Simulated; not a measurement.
# Cl4PtK2, r2SCAN: a self-consistent calculation at fixed positions

Program: an electronic-structure code (development build), plane waves with its own PAW datasets. The cell matches entry 2106926 of the Crystallography Open Database, at 0.983 times its volume per atom.

## Input

Lengths are in Å, energies in eV and positions fractional. Keys for the starting density, mixing and convergence are left out.

```yaml
crystal:
  lattice:
    - [6.98362336, 0.0, 0.0]
    - [0.0, 6.98362336, 0.0]
    - [0.0, 0.0, 4.12316146]
  atoms:
    - { symbol: Cl, position: [0.2323, 0.2323, 0.0] }
    - { symbol: Cl, position: [0.7677, 0.2323, 0.0] }
    - { symbol: Cl, position: [0.7677, 0.7677, 0.0] }
    - { symbol: Cl, position: [0.2323, 0.7677, 0.0] }
    - { symbol: Pt, position: [0.0, 0.0, 0.0] }
    - { symbol: K, position: [0.0, 0.5, 0.5] }
    - { symbol: K, position: [0.5, 0.0, 0.5] }
kpoints:
  mp_grid: { grid: [3, 3, 5], shift: [0.0, 0.0, 0.5] }
magnetization:
  spin_polarized: false
scf:
  occupations: { method: gaussian, width: 0.0245 }
  lower_state_search: "off"
hamiltonian:
  pseudopotentials: { kind: paw }
  xc: r2scan
basis:
  ecutwfc: 500
```

## Result

- Free energy: -19966.8945 eV per cell, -2852.4135 eV per atom (its zero depends on the PAW datasets)
- Energy extrapolated to zero smearing: -19966.8945 eV per cell
- Valence electrons: 64
- k-points at the start of the run: 9
- Spin: not polarised

Electrons near each atom are the smooth valence density's integral over a sphere (radii in Å: Cl 1.28, Pt 1.40, K 1.40). The spheres may overlap, only waves up to 11 Å⁻¹ are summed, and the values aren't ionic charges.

| Atom | Electrons |
|---|---|
| Cl 1 | 6.30 |
| Cl 2 | 6.30 |
| Cl 3 | 6.30 |
| Cl 4 | 6.30 |
| Pt 5 | 17.15 |
| K 6 | 7.82 |
| K 7 | 7.82 |

Long-wave Fourier components of the smooth valence density, as its integral over the cell times exp(-iG·r), in electrons:

| h k l | d, Å | Re | Im |
|---|---|---|---|
| 0 1 0 | 6.984 | 19.0 | 0.00 |
| 1 0 0 | 6.984 | 19.0 | 0.00 |
| 1 1 0 | 4.938 | 1.11 | 0.00 |
| 1 -1 0 | 4.938 | 1.11 | 0.00 |
| 0 0 1 | 4.123 | 20.4 | 0.00 |
| 0 1 1 | 3.550 | 14.2 | 0.00 |
| 0 1 -1 | 3.550 | 14.2 | 0.00 |
| 1 0 1 | 3.550 | 14.2 | 0.00 |
| 1 0 -1 | 3.550 | 14.2 | 0.00 |
| 0 2 0 | 3.492 | 7.10 | 0.00 |
| 2 0 0 | 3.492 | 7.10 | 0.00 |
| 1 1 1 | 3.165 | 21.9 | 0.00 |
| 1 1 -1 | 3.165 | 21.9 | 0.00 |
| 1 -1 1 | 3.165 | 21.9 | 0.00 |

This state isn't known to be the ground state.
